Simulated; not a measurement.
# Te2YbSiO6Fe, PBE: a self-consistent calculation at fixed positions

Program: an electronic-structure code (development build), plane waves with its own PAW datasets. The cell is a crystal's, with a point defect. It was generated, and needn't be a real material.

## Input

Lengths are in Å, energies in eV and positions fractional. Keys for the starting density, mixing and convergence are left out.

```yaml
crystal:
  lattice:
    - [0.02011, 4.186534, 4.217104]
    - [4.254319, -0.004901, 4.242115]
    - [4.226887, 4.184113, 0.022531]
  atoms:
    - { symbol: Te, position: [0.1937, 0.265802, 0.276168] }
    - { symbol: Te, position: [0.79228, 0.692689, 0.758366] }
    - { symbol: Yb, position: [0.527372, 0.490079, 0.487985] }
    - { symbol: Si, position: [0.989181, 0.011197, 0.994568] }
    - { symbol: O, position: [0.763, 0.274801, 0.22633] }
    - { symbol: O, position: [0.253745, 0.778262, 0.205383] }
    - { symbol: O, position: [0.240774, 0.736921, 0.796291] }
    - { symbol: O, position: [0.752256, 0.24156, 0.76935] }
    - { symbol: O, position: [0.253653, 0.244781, 0.752173] }
    - { symbol: O, position: [0.782925, 0.743226, 0.229339] }
    - { symbol: Fe, position: [0.661454, 0.02212, 0.330193] }
kpoints:
  mp_grid: { grid: [4, 4, 4], shift: [0.0, 0.5, 0.5] }
magnetization:
  spin_polarized: false
scf:
  occupations: { method: fermi_dirac }
  lower_state_search: "off"
hamiltonian:
  pseudopotentials: { kind: paw }
  xc: pbe
basis:
  ecutwfc: 420
```

## Result

- Free energy: -36269.8583 eV per cell, -3297.2598 eV per atom (its zero depends on the PAW datasets)
- Energy extrapolated to zero smearing: -36269.6864 eV per cell
- Valence electrons: 112
- k-points at the start of the run: 32
- Spin: not polarised

Electrons near each atom are the smooth valence density's integral over a sphere (radii in Å: Te 1.40, Yb 1.40, Si 1.40, O 0.95, Fe 1.40). The spheres may overlap, only waves up to 11 Å⁻¹ are summed, and the values aren't ionic charges.

| Atom | Electrons |
|---|---|
| Te 1 | 13.78 |
| Te 2 | 13.76 |
| Yb 3 | 22.46 |
| Si 4 | 4.34 |
| O 5 | 5.87 |
| O 6 | 5.51 |
| O 7 | 5.50 |
| O 8 | 5.59 |
| O 9 | 5.52 |
| O 10 | 5.74 |
| Fe 11 | 17.70 |

Long-wave Fourier components of the smooth valence density, as its integral over the cell times exp(-iG·r), in electrons:

| h k l | d, Å | Re | Im |
|---|---|---|---|
| 0 1 0 | 4.886 | -9.91 | -4.04 |
| 1 1 1 | 4.878 | -3.37 | -0.50 |
| 1 0 0 | 4.847 | -15.7 | 15.4 |
| 0 0 1 | 4.844 | -20.6 | -13.3 |
| 0 1 1 | 4.230 | 0.99 | -6.26 |
| 1 1 0 | 4.218 | 2.84 | 5.50 |
| 1 0 1 | 4.188 | 21.9 | -1.60 |
| 1 2 1 | 3.004 | 37.6 | 2.05 |
| 1 -1 0 | 2.979 | 16.3 | 1.75 |
| 1 1 2 | 2.974 | 21.1 | -8.20 |
| 0 1 -1 | 2.973 | 21.9 | 16.3 |
| 2 1 1 | 2.971 | 20.1 | 8.99 |
| 1 0 -1 | 2.970 | 19.6 | -11.0 |
| 0 2 1 | 2.557 | -13.7 | -9.39 |

This state isn't known to be the ground state.
